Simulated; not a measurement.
# TiFO2, r2SCAN: a self-consistent calculation at fixed positions

Program: an electronic-structure code (development build), plane waves with its own PAW datasets. The cell is a known structure type with other elements put in, at an estimated volume. It was generated, and needn't be a real material.

## Input

Lengths are in Å, energies in eV and positions fractional. Keys for the starting density, mixing and convergence are left out.

```yaml
crystal:
  lattice:
    - [2.84404, 0.0, 0.0]
    - [-1.42202, 2.463012, 0.0]
    - [0.0, -1.642005, 4.979672]
  atoms:
    - { symbol: Ti, position: [0.5, 0.0, 0.5] }
    - { symbol: F, position: [0.0, 0.0, 0.0] }
    - { symbol: O, position: [0.22, 0.44, 0.66] }
    - { symbol: O, position: [0.78, 0.56, 0.34] }
kpoints:
  mp_grid: { grid: [7, 8, 4], shift: [0.5, 0.0, 0.5] }
magnetization:
  spin_polarized: false
scf:
  occupations: { method: fermi_dirac }
  lower_state_search: "off"
hamiltonian:
  pseudopotentials: { kind: paw }
  xc: r2scan
basis:
  ecutwfc: 500
```

## Result

- Free energy: -4449.7514 eV per cell, -1112.4378 eV per atom (its zero depends on the PAW datasets)
- Energy extrapolated to zero smearing: -4449.6873 eV per cell
- Valence electrons: 31
- k-points at the start of the run: 112
- Spin: not polarised

Electrons near each atom are the smooth valence density's integral over a sphere (radii in Å: Ti 1.40, F 0.96, O 0.95). The spheres may overlap, only waves up to 11 Å⁻¹ are summed, and the values aren't ionic charges.

| Atom | Electrons |
|---|---|
| Ti 1 | 13.54 |
| F 2 | 6.52 |
| O 3 | 5.92 |
| O 4 | 5.92 |

Long-wave Fourier components of the smooth valence density, as its integral over the cell times exp(-iG·r), in electrons:

| h k l | d, Å | Re | Im |
|---|---|---|---|
| 0 0 1 | 4.980 | -8.85 | 0.00 |
| 0 0 2 | 2.490 | 7.88 | 0.00 |
| 0 1 -1 | 2.430 | 0.24 | 0.00 |
| 1 0 0 | 2.430 | 0.24 | 0.00 |
| 1 -1 0 | 2.430 | 0.24 | 0.00 |
| 0 1 0 | 2.339 | 3.46 | 0.00 |
| 1 0 -1 | 2.339 | 3.46 | 0.00 |
| 1 -1 1 | 2.339 | 3.46 | 0.00 |
| 0 1 -2 | 2.056 | 13.7 | 0.00 |
| 1 0 1 | 2.056 | 13.7 | 0.00 |
| 1 -1 -1 | 2.056 | 13.7 | 0.00 |
| 0 1 1 | 1.901 | 3.92 | 0.00 |
| 1 0 -2 | 1.901 | 3.92 | 0.00 |
| 1 -1 2 | 1.901 | 3.92 | 0.00 |

This state isn't known to be the ground state.
